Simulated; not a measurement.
# Cu2Br2, HSE06: a self-consistent calculation at fixed positions

Program: an electronic-structure code (development build), plane waves with its own PAW datasets. The cell matches entry 9008864 of the Crystallography Open Database, at 1.002 times its volume per atom.

## Input

Lengths are in Å, energies in eV and positions fractional. Keys for the starting density, mixing and convergence are left out.

```yaml
crystal:
  lattice:
    - [4.06239993, 0.0, 0.0]
    - [-2.03119996, 3.5181384, 0.0]
    - [0.0, 0.0, 6.66393683]
  atoms:
    - { symbol: Cu, position: [0.33333, 0.66667, 0.0] }
    - { symbol: Cu, position: [0.66666, 0.33333, 0.5] }
    - { symbol: Br, position: [0.33333, 0.66667, 0.385] }
    - { symbol: Br, position: [0.66666, 0.33333, 0.885] }
kpoints:
  mp_grid: { grid: [2, 2, 1], shift: [0, 0, 0] }
magnetization:
  spin_polarized: false
scf:
  occupations: { method: gaussian, width: 0.0446 }
hamiltonian:
  pseudopotentials: { kind: paw }
  xc: hse06
basis:
  ecutwfc: 420
```

## Result

The hybrid ran on the mesh above. Its free energy and density were then corrected to a 5×5×3 mesh, by adding the change that a PBE run showed between the two meshes.

- Free energy: -18820.3842 eV per cell, -4705.0960 eV per atom (its zero depends on the PAW datasets)
- Valence electrons: 52
- k-points at the start of the run: 2
- Spin: not polarised

Electrons near each atom are the smooth valence density's integral over a sphere (radii in Å: Cu 1.40, Br 1.40). The spheres may overlap, only waves up to 11 Å⁻¹ are summed, and the values aren't ionic charges.

| Atom | Electrons |
|---|---|
| Cu 1 | 18.38 |
| Cu 2 | 18.38 |
| Br 3 | 6.18 |
| Br 4 | 6.18 |

Long-wave Fourier components of the smooth valence density, as its integral over the cell times exp(-iG·r), in electrons:

| h k l | d, Å | Re | Im |
|---|---|---|---|
| 0 1 0 | 3.518 | -19.2 | 0.00 |
| 1 0 0 | 3.518 | -19.2 | 0.00 |
| 1 -1 0 | 3.518 | -19.2 | 0.00 |
| 0 0 2 | 3.332 | 31.4 | 6.72 |
| 0 1 1 | 3.111 | 3.46 | 21.8 |
| 0 1 -1 | 3.111 | -3.46 | 21.8 |
| 1 0 1 | 3.111 | -3.46 | -21.8 |
| 1 0 -1 | 3.111 | 3.46 | -21.8 |
| 1 -1 1 | 3.111 | 3.46 | 21.8 |
| 1 -1 -1 | 3.111 | -3.46 | 21.8 |
| 0 1 2 | 2.419 | -13.3 | -1.67 |
| 0 1 -2 | 2.419 | -13.3 | 1.67 |
| 1 0 2 | 2.419 | -13.3 | -1.67 |
| 1 0 -2 | 2.419 | -13.3 | 1.67 |

This state isn't known to be the ground state.
